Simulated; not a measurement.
# Y2Pd4, r2SCAN +U: a self-consistent calculation at fixed positions

Program: an electronic-structure code (development build), plane waves with its own PAW datasets. The cell is a known structure type with other elements put in, then strained and with its atoms displaced. It was generated, and needn't be a real material.

## Input

Lengths are in Å, energies in eV and positions fractional. Keys for the starting density, mixing and convergence are left out.

```yaml
crystal:
  lattice:
    - [0.084624, 3.592093, 3.75875]
    - [3.831997, -0.016309, 3.859683]
    - [3.836903, 3.697932, -0.021215]
  atoms:
    - { symbol: "Y", position: [0.000218, 0.056068, 0.962697] }
    - { symbol: "Y", position: [0.219477, 0.198421, 0.300327] }
    - { symbol: Pd, position: [0.610547, 0.611221, 0.67176], spin: 1.0 }
    - { symbol: Pd, position: [0.065, 0.67128, 0.570715], spin: -1.0 }
    - { symbol: Pd, position: [0.564762, 0.666341, 0.134484], spin: 1.0 }
    - { symbol: Pd, position: [0.586286, 0.122757, 0.712173], spin: -1.0 }
kpoints:
  mp_grid: { grid: [4, 4, 4], shift: [0.5, 0.5, 0.5] }
magnetization:
  spin_polarized: true
  magnetic_field: -3.07
scf:
  occupations: { method: gaussian, width: 0.0157 }
hamiltonian:
  pseudopotentials: { kind: paw }
  xc: r2scan
  hubbard:
    projectors: all-electron-ortho-atomic
    sites: [{ species: Pd, l: d, u_eff: 2.41 }]
basis:
  ecutwfc: 500
```

## Result

- Free energy: -35662.1055 eV per cell, -5943.6843 eV per atom (its zero depends on the PAW datasets)
- Energy extrapolated to zero smearing: -35662.1055 eV per cell
- Valence electrons: 94
- k-points at the start of the run: 32
- Spin: collinear, with every site's spin moment under 0.01 μB

Electrons near each atom are the smooth valence density's integral over a sphere (radii in Å: Y 1.40, Pd 1.40). The spheres may overlap, only waves up to 11 Å⁻¹ are summed, and the values aren't ionic charges.

| Atom | Electrons |
|---|---|
| Y 1 | 9.03 |
| Y 2 | 8.96 |
| Pd 3 | 17.73 |
| Pd 4 | 17.75 |
| Pd 5 | 17.72 |
| Pd 6 | 17.72 |

Long-wave Fourier components of the smooth valence density, as its integral over the cell times exp(-iG·r), in electrons:

| h k l | d, Å | Re | Im |
|---|---|---|---|
| 0 0 1 | 4.386 | -8.98 | 17.2 |
| 0 1 0 | 4.374 | -5.72 | 15.2 |
| 1 1 1 | 4.349 | -10.4 | -16.1 |
| 1 0 0 | 4.221 | -14.9 | 9.53 |
| 1 1 0 | 3.818 | -0.12 | -5.75 |
| 0 1 1 | 3.791 | 9.16 | -3.12 |
| 1 0 1 | 3.651 | -19.9 | -0.84 |
| 1 2 1 | 2.719 | 8.18 | 2.76 |
| 0 1 -1 | 2.683 | 6.39 | -5.67 |
| 1 1 2 | 2.663 | 3.18 | 3.71 |
| 1 0 -1 | 2.661 | 5.29 | 7.71 |
| 1 -1 0 | 2.598 | 8.87 | -1.65 |
| 2 1 1 | 2.596 | 10.4 | -2.15 |
| 1 2 0 | 2.321 | 8.76 | 16.3 |

This state isn't known to be the ground state.
